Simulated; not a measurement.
# La4H4Rh, PBE: a self-consistent calculation at fixed positions

Program: an electronic-structure code (development build), plane waves with its own PAW datasets. The cell is a known structure type with other elements put in, then strained and with its atoms displaced. It was generated, and needn't be a real material.

## Input

Lengths are in Å, energies in eV and positions fractional. Keys for the starting density, mixing and convergence are left out.

```yaml
crystal:
  lattice:
    - [0.064822, 0.066506, 5.159044]
    - [4.09646, -3.876218, 2.578225]
    - [3.962893, 3.807472, -2.478337]
  atoms:
    - { symbol: La, position: [0.192811, 0.218341, 0.613065] }
    - { symbol: La, position: [0.396798, 0.444452, 0.15416] }
    - { symbol: La, position: [0.820428, 0.803062, 0.415168] }
    - { symbol: La, position: [0.674577, 0.550773, 0.848149] }
    - { symbol: H, position: [0.206179, 0.800702, 0.346189] }
    - { symbol: H, position: [0.045162, 0.664392, 0.790287] }
    - { symbol: H, position: [0.65516, 0.299549, 0.610057] }
    - { symbol: H, position: [0.905786, 0.367766, 0.258114] }
    - { symbol: Rh, position: [0.072987, 0.957051, 0.00258] }
kpoints:
  mp_grid: { grid: [4, 3, 3], shift: [0.5, 0.5, 0.5] }
magnetization:
  spin_polarized: false
scf:
  occupations: { method: fermi_dirac }
  lower_state_search: "off"
hamiltonian:
  pseudopotentials: { kind: paw }
  xc: pbe
basis:
  ecutwfc: 420
```

## Result

- Free energy: -31467.7363 eV per cell, -3496.4151 eV per atom (its zero depends on the PAW datasets)
- Energy extrapolated to zero smearing: -31467.6352 eV per cell
- Valence electrons: 65
- k-points at the start of the run: 18
- Spin: not polarised

Electrons near each atom are the smooth valence density's integral over a sphere (radii in Å: La 1.40, H 0.66, Rh 1.40). The spheres may overlap, only waves up to 11 Å⁻¹ are summed, and the values aren't ionic charges.

| Atom | Electrons |
|---|---|
| La 1 | 8.32 |
| La 2 | 8.42 |
| La 3 | 8.31 |
| La 4 | 8.44 |
| H 5 | 0.64 |
| H 6 | 0.66 |
| H 7 | 0.68 |
| H 8 | 0.67 |
| Rh 9 | 15.99 |

Long-wave Fourier components of the smooth valence density, as its integral over the cell times exp(-iG·r), in electrons:

| h k l | d, Å | Re | Im |
|---|---|---|---|
| 0 1 0 | 5.635 | 2.26 | 3.55 |
| 0 0 1 | 5.535 | 10.1 | 0.67 |
| 1 1 0 | 4.394 | 9.17 | -2.28 |
| 1 0 0 | 4.346 | 10.4 | -4.24 |
| 1 0 -1 | 4.294 | 5.31 | -6.82 |
| 1 1 -1 | 4.241 | 10.5 | -0.64 |
| 0 1 1 | 4.028 | 7.08 | 2.72 |
| 0 1 -1 | 3.874 | 0.44 | 3.96 |
| 1 1 1 | 2.971 | 23.0 | -5.50 |
| 1 2 0 | 2.966 | 3.37 | 2.03 |
| 1 -1 -1 | 2.938 | 2.82 | -7.43 |
| 1 0 1 | 2.924 | 3.40 | -3.73 |
| 1 -1 0 | 2.922 | 19.5 | -9.64 |
| 1 2 -1 | 2.888 | 21.3 | -0.59 |

This state isn't known to be the ground state.
